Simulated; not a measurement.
# ClLuO4Tl2, HSE06: a self-consistent calculation at fixed positions

Program: an electronic-structure code (development build), plane waves with its own PAW datasets. The cell is a known structure type with other elements put in, then strained and with its atoms displaced. It was generated, and needn't be a real material.

## Input

Lengths are in Å, energies in eV and positions fractional. Keys for the starting density, mixing and convergence are left out.

```yaml
crystal:
  lattice:
    - [3.816673, -0.096778, -0.033061]
    - [-0.096778, 3.927777, 0.034324]
    - [-0.076581, 0.079508, 8.797262]
  atoms:
    - { symbol: Cl, position: [0.00052, 0.997689, 0.499324] }
    - { symbol: Lu, position: [0.996885, 0.996626, 0.003994] }
    - { symbol: O, position: [0.484354, 0.995183, 0.844087] }
    - { symbol: O, position: [0.985812, 0.489043, 0.848987] }
    - { symbol: O, position: [0.496842, 0.995506, 0.148958] }
    - { symbol: O, position: [0.994841, 0.504901, 0.155022] }
    - { symbol: Tl, position: [0.502099, 0.498542, 0.721707] }
    - { symbol: Tl, position: [0.501407, 0.511415, 0.274103] }
kpoints:
  mp_grid: { grid: [3, 3, 1], shift: [0, 0, 0] }
magnetization:
  spin_polarized: false
scf:
  occupations: { method: fermi_dirac }
hamiltonian:
  pseudopotentials: { kind: paw }
  xc: hse06
basis:
  ecutwfc: 420
```

## Result

The hybrid ran on the mesh above. Its free energy and density were then corrected to a 5×5×2 mesh, by adding the change that a PBE run showed between the two meshes.

- Free energy: -40976.3549 eV per cell, -5122.0444 eV per atom (its zero depends on the PAW datasets)
- Valence electrons: 82
- k-points at the start of the run: 5
- Spin: not polarised

Electrons near each atom are the smooth valence density's integral over a sphere (radii in Å: Cl 1.28, Lu 1.40, O 0.95, Tl 1.40). The spheres may overlap, only waves up to 11 Å⁻¹ are summed, and the values aren't ionic charges.

| Atom | Electrons |
|---|---|
| Cl 1 | 6.13 |
| Lu 2 | 22.88 |
| O 3 | 5.65 |
| O 4 | 5.66 |
| O 5 | 5.69 |
| O 6 | 5.68 |
| Tl 7 | 11.18 |
| Tl 8 | 11.21 |

Long-wave Fourier components of the smooth valence density, as its integral over the cell times exp(-iG·r), in electrons:

| h k l | d, Å | Re | Im |
|---|---|---|---|
| 0 0 1 | 8.795 | 26.7 | -0.60 |
| 0 0 2 | 4.398 | 0.47 | -1.51 |
| 0 1 0 | 3.924 | 7.28 | 1.13 |
| 1 0 0 | 3.813 | 7.18 | 0.57 |
| 0 1 1 | 3.606 | 18.2 | 0.04 |
| 0 1 -1 | 3.561 | 16.1 | 0.59 |
| 1 0 -1 | 3.520 | 16.9 | 1.00 |
| 1 0 1 | 3.477 | 17.0 | -0.25 |
| 0 1 2 | 2.953 | 33.6 | -0.73 |
| 0 0 3 | 2.932 | 2.66 | -1.32 |
| 1 0 -2 | 2.905 | 32.7 | 0.46 |
| 0 1 -2 | 2.903 | 32.6 | 0.68 |
| 1 0 2 | 2.857 | 32.4 | -0.04 |
| 1 -1 0 | 2.805 | 15.1 | -0.45 |

This state isn't known to be the ground state.
